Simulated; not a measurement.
# V2N, a composed functional: a self-consistent calculation at fixed positions

Program: an electronic-structure code (development build), plane waves with its own PAW datasets. The cell is a crystal's, with a point defect. It was generated, and needn't be a real material.

## Input

Lengths are in Å, energies in eV and positions fractional. Keys for the starting density, mixing and convergence are left out.

```yaml
crystal:
  lattice:
    - [-2.152403, 4.254395, 2.108515]
    - [2.084731, -0.032081, 2.105004]
    - [2.055773, 2.080443, -0.003122]
  atoms:
    - { symbol: V, position: [0.191957, 0.697051, 0.605271] }
    - { symbol: V, position: [0.712189, 0.248122, 0.513226] }
    - { symbol: "N", position: [0.468745, 0.463382, 0.960677] }
kpoints:
  mp_grid: { grid: [4, 7, 7], shift: [0.0, 0.0, 0.5] }
magnetization:
  spin_polarized: false
scf:
  occupations: { method: fermi_dirac }
  lower_state_search: "off"
hamiltonian:
  pseudopotentials: { kind: paw }
  xc: { exchange: r2scan, correlation: pbesol }
basis:
  ecutwfc: 500
```

## Result

- Free energy: -6228.9931 eV per cell, -2076.3310 eV per atom (its zero depends on the PAW datasets)
- Energy extrapolated to zero smearing: -6228.9411 eV per cell
- Valence electrons: 31
- k-points at the start of the run: 99
- Spin: not polarised

Electrons near each atom are the smooth valence density's integral over a sphere (radii in Å: V 1.40, N 1.02). The spheres may overlap, only waves up to 11 Å⁻¹ are summed, and the values aren't ionic charges.

| Atom | Electrons |
|---|---|
| V 1 | 12.24 |
| V 2 | 12.44 |
| N 3 | 5.04 |

Long-wave Fourier components of the smooth valence density, as its integral over the cell times exp(-iG·r), in electrons:

| h k l | d, Å | Re | Im |
|---|---|---|---|
| 1 0 0 | 4.905 | -2.83 | -0.41 |
| 0 1 0 | 2.546 | -5.18 | -1.09 |
| 1 0 1 | 2.523 | 0.63 | -1.51 |
| 0 1 1 | 2.499 | -4.34 | -0.94 |
| 2 0 0 | 2.453 | -8.72 | -6.75 |
| 1 -1 0 | 2.450 | -11.0 | -1.90 |
| 0 0 1 | 2.405 | -9.57 | 5.52 |
| 1 1 1 | 2.400 | -11.5 | 0.39 |
| 2 0 1 | 2.111 | 13.4 | 4.09 |
| 1 1 0 | 2.107 | 12.5 | 6.29 |
| 1 -1 -1 | 2.087 | 12.4 | 4.95 |
| 2 -1 0 | 1.954 | -1.55 | -0.11 |
| 2 1 1 | 1.924 | -1.10 | -1.48 |
| 1 0 -1 | 1.918 | -4.75 | -2.08 |

This state isn't known to be the ground state.
